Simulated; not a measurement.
# Co6P3, r2SCAN: a self-consistent calculation at fixed positions

Program: an electronic-structure code (development build), plane waves with its own PAW datasets. The cell is a known structure type with other elements put in, at an estimated volume. It was generated, and needn't be a real material.

## Input

Lengths are in Å, energies in eV and positions fractional. Keys for the starting density, mixing and convergence are left out.

```yaml
crystal:
  lattice:
    - [2.877405, 4.983812, 0.0]
    - [-2.877405, 4.983812, 0.0]
    - [0.0, 0.0, 3.395653]
  atoms:
    - { symbol: Co, position: [0.26, 0.0, 0.0] }
    - { symbol: Co, position: [0.74, 0.26, 0.0] }
    - { symbol: Co, position: [0.0, 0.74, 0.0] }
    - { symbol: Co, position: [0.4, 0.6, 0.5] }
    - { symbol: Co, position: [0.0, 0.4, 0.5] }
    - { symbol: Co, position: [0.6, 0.0, 0.5] }
    - { symbol: P, position: [0.0, 0.0, 0.5] }
    - { symbol: P, position: [0.33333, 0.33334, 0.125] }
    - { symbol: P, position: [0.66667, 0.66666, 0.875] }
kpoints:
  mp_grid: { grid: [4, 4, 5], shift: [0.0, 0.0, 0.5] }
magnetization:
  spin_polarized: false
scf:
  occupations: { method: fermi_dirac }
  lower_state_search: "off"
hamiltonian:
  pseudopotentials: { kind: paw }
  xc: r2scan
basis:
  ecutwfc: 500
```

## Result

- Free energy: -33069.1023 eV per cell, -3674.3447 eV per atom (its zero depends on the PAW datasets)
- Energy extrapolated to zero smearing: -33068.9324 eV per cell
- Valence electrons: 117
- k-points at the start of the run: 14
- Spin: not polarised

Electrons near each atom are the smooth valence density's integral over a sphere (radii in Å: Co 1.39, P 1.39). The spheres may overlap, only waves up to 11 Å⁻¹ are summed, and the values aren't ionic charges.

| Atom | Electrons |
|---|---|
| Co 1 | 17.55 |
| Co 2 | 17.55 |
| Co 3 | 17.55 |
| Co 4 | 17.24 |
| Co 5 | 17.24 |
| Co 6 | 17.24 |
| P 7 | 5.51 |
| P 8 | 5.60 |
| P 9 | 5.60 |

Long-wave Fourier components of the smooth valence density, as the integral over the cell of the density times exp(-iG·r), in electrons:

| h k l | d, Å | Re | Im |
|---|---|---|---|
| 0 1 0 | 4.984 | 3.87 | 0.00 |
| 1 0 0 | 4.984 | 3.87 | 0.00 |
| 1 1 0 | 4.984 | 3.87 | 0.00 |
| 0 0 1 | 3.396 | 0.93 | 0.00 |
| 1 2 0 | 2.877 | -25.2 | 0.04 |
| 1 -1 0 | 2.877 | -25.2 | 0.04 |
| 2 1 0 | 2.877 | -25.2 | -0.04 |
| 0 1 1 | 2.806 | 13.7 | 0.00 |
| 0 1 -1 | 2.806 | 17.5 | 0.00 |
| 1 0 1 | 2.806 | 13.7 | 0.00 |
| 1 0 -1 | 2.806 | 17.5 | 0.00 |
| 1 1 1 | 2.806 | 17.5 | 0.00 |
| 1 1 -1 | 2.806 | 13.7 | 0.00 |
| 0 2 0 | 2.492 | 7.16 | 0.00 |

This state isn't known to be the ground state. Spin polarisation was switched off, and a magnetic state may lie much lower.
